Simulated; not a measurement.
# B2I2O2, a composed functional: a self-consistent calculation at fixed positions

Program: an electronic-structure code (development build), plane waves with its own PAW datasets. The cell is a known structure type with other elements put in, at an estimated volume, with no exact symmetry. It was generated, and needn't be a real material.

## Input

Lengths are in Å, energies in eV and positions fractional. Keys for the starting density, mixing and convergence are left out.

```yaml
crystal:
  lattice:
    - [3.42983141, -0.00039996, -0.00053695]
    - [-0.00039996, 3.41888241, -0.00430061]
    - [-0.00127788, -0.01024107, 8.160831]
  atoms:
    - { symbol: B, position: [0.744598, 0.725994, 0.38286] }
    - { symbol: B, position: [0.279699, 0.253559, 0.618547] }
    - { symbol: I, position: [0.246204, 0.264528, 0.17277] }
    - { symbol: I, position: [0.779099, 0.741082, 0.830406] }
    - { symbol: O, position: [0.736401, 0.250677, 0.514874] }
    - { symbol: O, position: [0.227794, 0.775092, 0.487708] }
kpoints:
  mp_grid: { grid: [5, 5, 3], shift: [0.0, 0.0, 0.5] }
magnetization:
  spin_polarized: false
scf:
  occupations: { method: fermi_dirac, width: 0.0874 }
  lower_state_search: "off"
hamiltonian:
  pseudopotentials: { kind: paw }
  xc:
    exchange: { pbe: { weight: 1.0, kappa: 0.998, mu: 0.1376 } }
    correlation: pbesol
basis:
  ecutwfc: 420
```

## Result

- Free energy: -16318.5019 eV per cell, -2719.7503 eV per atom (its zero depends on the PAW datasets)
- Energy extrapolated to zero smearing: -16318.4662 eV per cell
- Valence electrons: 52
- k-points at the start of the run: 38
- Spin: not polarised

Electrons near each atom are the smooth valence density's integral over a sphere (radii in Å: B 1.15, I 1.40, O 0.95). The spheres may overlap, only waves up to 11 Å⁻¹ are summed, and the values aren't ionic charges.

| Atom | Electrons |
|---|---|
| B 1 | 2.13 |
| B 2 | 2.17 |
| I 3 | 14.97 |
| I 4 | 14.97 |
| O 5 | 5.53 |
| O 6 | 5.51 |

Long-wave Fourier components of the smooth valence density, as its integral over the cell times exp(-iG·r), in electrons:

| h k l | d, Å | Re | Im |
|---|---|---|---|
| 0 0 1 | 8.161 | -0.46 | -0.04 |
| 0 0 2 | 4.080 | -3.42 | 0.11 |
| 1 0 0 | 3.430 | 2.25 | -0.13 |
| 0 1 0 | 3.419 | -1.18 | -0.05 |
| 1 0 -1 | 3.162 | 18.5 | -1.20 |
| 1 0 1 | 3.162 | -16.5 | 1.31 |
| 0 1 -1 | 3.156 | 14.7 | -0.12 |
| 0 1 1 | 3.151 | -17.3 | 0.63 |
| 0 0 3 | 2.720 | -25.0 | 0.73 |
| 1 0 -2 | 2.626 | 14.2 | -1.05 |
| 1 0 2 | 2.625 | -15.8 | 1.84 |
| 0 1 -2 | 2.624 | 19.0 | 0.01 |
| 0 1 2 | 2.617 | -16.4 | 0.52 |
| 1 -1 0 | 2.422 | 10.2 | -2.61 |

This state isn't known to be the ground state.
